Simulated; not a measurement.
# Hf8O16, PBE +U: a self-consistent calculation at fixed positions

Program: an electronic-structure code (development build), plane waves with its own PAW datasets. The cell is a crystal's, with a point defect. It was generated, and needn't be a real material.

## Input

Lengths are in Å, energies in eV and positions fractional. Keys for the starting density, mixing and convergence are left out.

```yaml
crystal:
  lattice:
    - [0.0, 5.14208093, 5.14208093]
    - [5.14208093, 0.0, 5.14208093]
    - [5.14208093, 5.14208093, 0.0]
  atoms:
    - { symbol: Hf, position: [0.007796439, 0.007796439, 0.007796439] }
    - { symbol: Hf, position: [0.007796439, 0.007796439, 0.476610682] }
    - { symbol: Hf, position: [0.007796439, 0.476610682, 0.007796439] }
    - { symbol: Hf, position: [0.0, 0.5, 0.5] }
    - { symbol: Hf, position: [0.476610682, 0.007796439, 0.007796439] }
    - { symbol: Hf, position: [0.5, 0.0, 0.5] }
    - { symbol: Hf, position: [0.5, 0.5, 0.0] }
    - { symbol: Hf, position: [0.5, 0.5, 0.5] }
    - { symbol: O, position: [0.125, 0.125, 0.125] }
    - { symbol: O, position: [0.125, 0.125, 0.625] }
    - { symbol: O, position: [0.125, 0.625, 0.125] }
    - { symbol: O, position: [0.125, 0.625, 0.625] }
    - { symbol: O, position: [0.625, 0.125, 0.125] }
    - { symbol: O, position: [0.625, 0.125, 0.625] }
    - { symbol: O, position: [0.625, 0.625, 0.125] }
    - { symbol: O, position: [0.625, 0.625, 0.625] }
    - { symbol: O, position: [0.375, 0.375, 0.375] }
    - { symbol: O, position: [0.375, 0.375, 0.875] }
    - { symbol: O, position: [0.375, 0.875, 0.375] }
    - { symbol: O, position: [0.375, 0.875, 0.875] }
    - { symbol: O, position: [0.875, 0.375, 0.375] }
    - { symbol: O, position: [0.875, 0.375, 0.875] }
    - { symbol: O, position: [0.875, 0.875, 0.375] }
    - { symbol: O, position: [0.875, 0.875, 0.875], spin: 1.0 }
kpoints:
  mp_grid: { grid: [3, 3, 3], shift: [0.0, 0.0, 0.0] }
magnetization:
  spin_polarized: true
scf:
  occupations: { method: fermi_dirac }
hamiltonian:
  pseudopotentials: { kind: paw }
  xc: pbe
  hubbard:
    projectors: all-electron-ortho-atomic
    sites: [{ species: O, l: p, u_eff: 6.11 }]
basis:
  ecutwfc: 420
total_charge: 1
```

## Result

- Free energy: -134865.6274 eV per cell, -5619.4011 eV per atom (its zero depends on the PAW datasets)
- Energy extrapolated to zero smearing: -134865.6273 eV per cell
- Valence electrons: 303
- k-points at the start of the run: 14 (the crystal's symmetry wasn't imposed)
- Spin: collinear

Electrons near each atom are the smooth valence density's integral over a sphere (radii in Å: Hf 1.40, O 0.95). The spheres may overlap, only waves up to 11 Å⁻¹ are summed, and the values aren't ionic charges. The spin moments are the program's own, from other spheres that don't overlap.

| Atom | Electrons | Spin moment, μB |
|---|---|---|
| Hf 1 | 23.88 | 0.00 |
| Hf 2 | 23.88 | 0.00 |
| Hf 3 | 23.88 | 0.00 |
| Hf 4 | 23.82 | 0.00 |
| Hf 5 | 23.88 | 0.00 |
| Hf 6 | 23.82 | 0.00 |
| Hf 7 | 23.82 | 0.00 |
| Hf 8 | 23.82 | 0.00 |
| O 9 | 5.99 | 0.01 |
| O 10 | 5.84 | 0.00 |
| O 11 | 5.82 | 0.08 |
| O 12 | 5.84 | 0.00 |
| O 13 | 5.84 | 0.00 |
| O 14 | 5.82 | 0.08 |
| O 15 | 5.84 | 0.00 |
| O 16 | 5.86 | 0.00 |
| O 17 | 5.86 | 0.01 |
| O 18 | 5.88 | 0.00 |
| O 19 | 5.87 | 0.00 |
| O 20 | 5.88 | 0.00 |
| O 21 | 5.88 | 0.00 |
| O 22 | 5.87 | 0.00 |
| O 23 | 5.88 | 0.00 |
| O 24 | 5.55 | 0.78 |

Long-wave Fourier components of the smooth valence density, as its integral over the cell times exp(-iG·r), in electrons:

| h k l | d, Å | Re | Im |
|---|---|---|---|
| 0 0 1 | 5.938 | -0.02 | -6.71 |
| 0 1 0 | 5.938 | -0.02 | -6.71 |
| 1 0 0 | 5.938 | -0.02 | -6.71 |
| 1 1 1 | 5.938 | 0.02 | -6.71 |
| 0 1 1 | 5.142 | 0.00 | -8.67 |
| 1 0 1 | 5.142 | 0.00 | -8.52 |
| 1 1 0 | 5.142 | 0.00 | -8.67 |
| 0 1 -1 | 3.636 | 0.52 | 0.00 |
| 1 0 -1 | 3.636 | 0.35 | 0.00 |
| 1 1 2 | 3.636 | -0.52 | 0.00 |
| 1 -1 0 | 3.636 | 0.52 | 0.00 |
| 1 2 1 | 3.636 | -0.35 | 0.00 |
| 2 1 1 | 3.636 | -0.52 | 0.00 |
| 0 1 2 | 3.101 | -0.67 | -1.92 |

This state isn't known to be the ground state.
